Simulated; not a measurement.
# Ge2P2Sr, PBE: a self-consistent calculation at fixed positions

Program: an electronic-structure code (development build), plane waves with its own PAW datasets. The cell is a known structure type with other elements put in, then strained and with its atoms displaced. It was generated, and needn't be a real material.

## Input

Lengths are in Å, energies in eV and positions fractional. Keys for the starting density, mixing and convergence are left out.

```yaml
crystal:
  lattice:
    - [1.936207, 3.539096, 0.042768]
    - [-1.935701, 3.538804, 0.054655]
    - [-0.025359, -2.240099, 8.482468]
  atoms:
    - { symbol: Ge, position: [0.012946, 0.019509, 0.02725] }
    - { symbol: Ge, position: [0.574085, 0.617429, 0.779368] }
    - { symbol: P, position: [0.415011, 0.427271, 0.164322] }
    - { symbol: P, position: [0.244649, 0.122767, 0.624264] }
    - { symbol: Sr, position: [0.745989, 0.8443, 0.395471] }
kpoints:
  mp_grid: { grid: [5, 5, 2], shift: [0.5, 0.5, 0.0] }
magnetization:
  spin_polarized: false
scf:
  occupations: { method: fermi_dirac }
  lower_state_search: "off"
hamiltonian:
  pseudopotentials: { kind: paw }
  xc: pbe
basis:
  ecutwfc: 420
```

## Result

- Free energy: -13647.0207 eV per cell, -2729.4041 eV per atom (its zero depends on the PAW datasets)
- Energy extrapolated to zero smearing: -13647.0114 eV per cell
- Valence electrons: 48
- k-points at the start of the run: 26
- Spin: not polarised

Electrons near each atom are the smooth valence density's integral over a sphere (radii in Å: Ge 1.40, P 1.39, Sr 1.40). The spheres may overlap, only waves up to 11 Å⁻¹ are summed, and the values aren't ionic charges.

| Atom | Electrons |
|---|---|
| Ge 1 | 12.72 |
| Ge 2 | 12.69 |
| P 3 | 4.54 |
| P 4 | 4.51 |
| Sr 5 | 8.13 |

Long-wave Fourier components of the smooth valence density, as its integral over the cell times exp(-iG·r), in electrons:

| h k l | d, Å | Re | Im |
|---|---|---|---|
| 0 0 1 | 8.512 | 7.56 | 4.68 |
| 0 0 2 | 4.256 | 0.34 | 0.79 |
| 1 1 -1 | 3.491 | 2.24 | -6.36 |
| 1 1 0 | 3.434 | 9.06 | -8.66 |
| 0 1 0 | 3.375 | 5.15 | 7.38 |
| 1 0 0 | 3.371 | -0.98 | 5.60 |
| 1 0 -1 | 3.276 | 8.28 | 5.74 |
| 0 1 -1 | 3.267 | 8.09 | 5.23 |
| 1 1 -2 | 3.059 | 4.01 | 11.8 |
| 0 1 1 | 3.022 | 0.23 | -10.4 |
| 1 0 1 | 3.009 | 6.08 | -11.4 |
| 1 1 1 | 2.947 | 26.2 | -1.35 |
| 0 0 3 | 2.837 | 4.39 | -15.2 |
| 1 0 -2 | 2.818 | 25.2 | 1.88 |

This state isn't known to be the ground state.
